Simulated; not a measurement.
# Bi2Cl4Cu2S2, a composed functional: a self-consistent calculation at fixed positions

Program: an electronic-structure code (development build), plane waves with its own PAW datasets. The cell is strained, with displaced atoms. It was generated, and needn't be a real material.

## Input

Lengths are in Å, energies in eV and positions fractional. Keys for the starting density, mixing and convergence are left out.

```yaml
crystal:
  lattice:
    - [4.075746, 0.049105, 0.020422]
    - [1.958778, -6.431594, -0.003357]
    - [-0.044235, -0.018246, -8.650746]
  atoms:
    - { symbol: Bi, position: [0.296158, 0.431161, 0.769144] }
    - { symbol: Bi, position: [0.731924, 0.582735, 0.228238] }
    - { symbol: Cl, position: [0.326659, 0.281928, 0.43523] }
    - { symbol: Cl, position: [0.669154, 0.682732, 0.954031] }
    - { symbol: Cl, position: [0.58839, 0.702456, 0.581062] }
    - { symbol: Cl, position: [0.354959, 0.300572, 0.075976] }
    - { symbol: Cu, position: [0.989841, 0.010332, 0.488351] }
    - { symbol: Cu, position: [0.996717, 0.989193, 0.969974] }
    - { symbol: S, position: [0.970395, 0.102563, 0.73481] }
    - { symbol: S, position: [0.016023, 0.923495, 0.245077] }
kpoints:
  mp_grid: { grid: [3, 2, 1], shift: [0, 0, 0] }
magnetization:
  spin_polarized: false
scf:
  occupations: { method: methfessel_paxton, width: 0.0117 }
hamiltonian:
  pseudopotentials: { kind: paw }
  xc: { preset: r2scan0, exx: 0.16 }
basis:
  ecutwfc: 500
```

## Result

The hybrid ran on the mesh above. Its free energy and density were then corrected to a 5×3×2 mesh, by adding the change that an r2SCAN run showed between the two meshes.

- Free energy: -44229.1809 eV per cell, -4422.9181 eV per atom (its zero depends on the PAW datasets)
- Valence electrons: 108
- k-points at the start of the run: 4
- Spin: not polarised

Electrons near each atom are the smooth valence density's integral over a sphere (radii in Å: Bi 1.40, Cl 1.28, Cu 1.40, S 1.32). The spheres may overlap, only waves up to 11 Å⁻¹ are summed, and the values aren't ionic charges.

| Atom | Electrons |
|---|---|
| Bi 1 | 12.42 |
| Bi 2 | 12.51 |
| Cl 3 | 6.20 |
| Cl 4 | 6.29 |
| Cl 5 | 6.19 |
| Cl 6 | 6.22 |
| Cu 7 | 18.55 |
| Cu 8 | 18.43 |
| S 9 | 5.36 |
| S 10 | 5.29 |

Long-wave Fourier components of the smooth valence density, as its integral over the cell times exp(-iG·r), in electrons:

| h k l | d, Å | Re | Im |
|---|---|---|---|
| 0 0 1 | 8.650 | 3.05 | 1.54 |
| 0 1 0 | 6.455 | 14.4 | -0.10 |
| 0 1 1 | 5.183 | 2.08 | 4.15 |
| 0 1 -1 | 5.163 | -10.7 | 2.41 |
| 0 0 2 | 4.325 | 16.7 | 5.15 |
| 1 0 0 | 3.913 | 24.2 | 0.70 |
| 1 1 0 | 3.859 | 23.3 | 0.41 |
| 0 1 2 | 3.600 | 39.3 | 8.02 |
| 0 1 -2 | 3.586 | 33.6 | -8.25 |
| 1 0 -1 | 3.580 | -11.5 | 1.73 |
| 1 0 1 | 3.551 | 11.2 | 1.34 |
| 1 1 -1 | 3.535 | 7.29 | -2.56 |
| 1 1 1 | 3.513 | -10.6 | 7.55 |
| 0 2 0 | 3.227 | 29.6 | -2.37 |

This state isn't known to be the ground state.
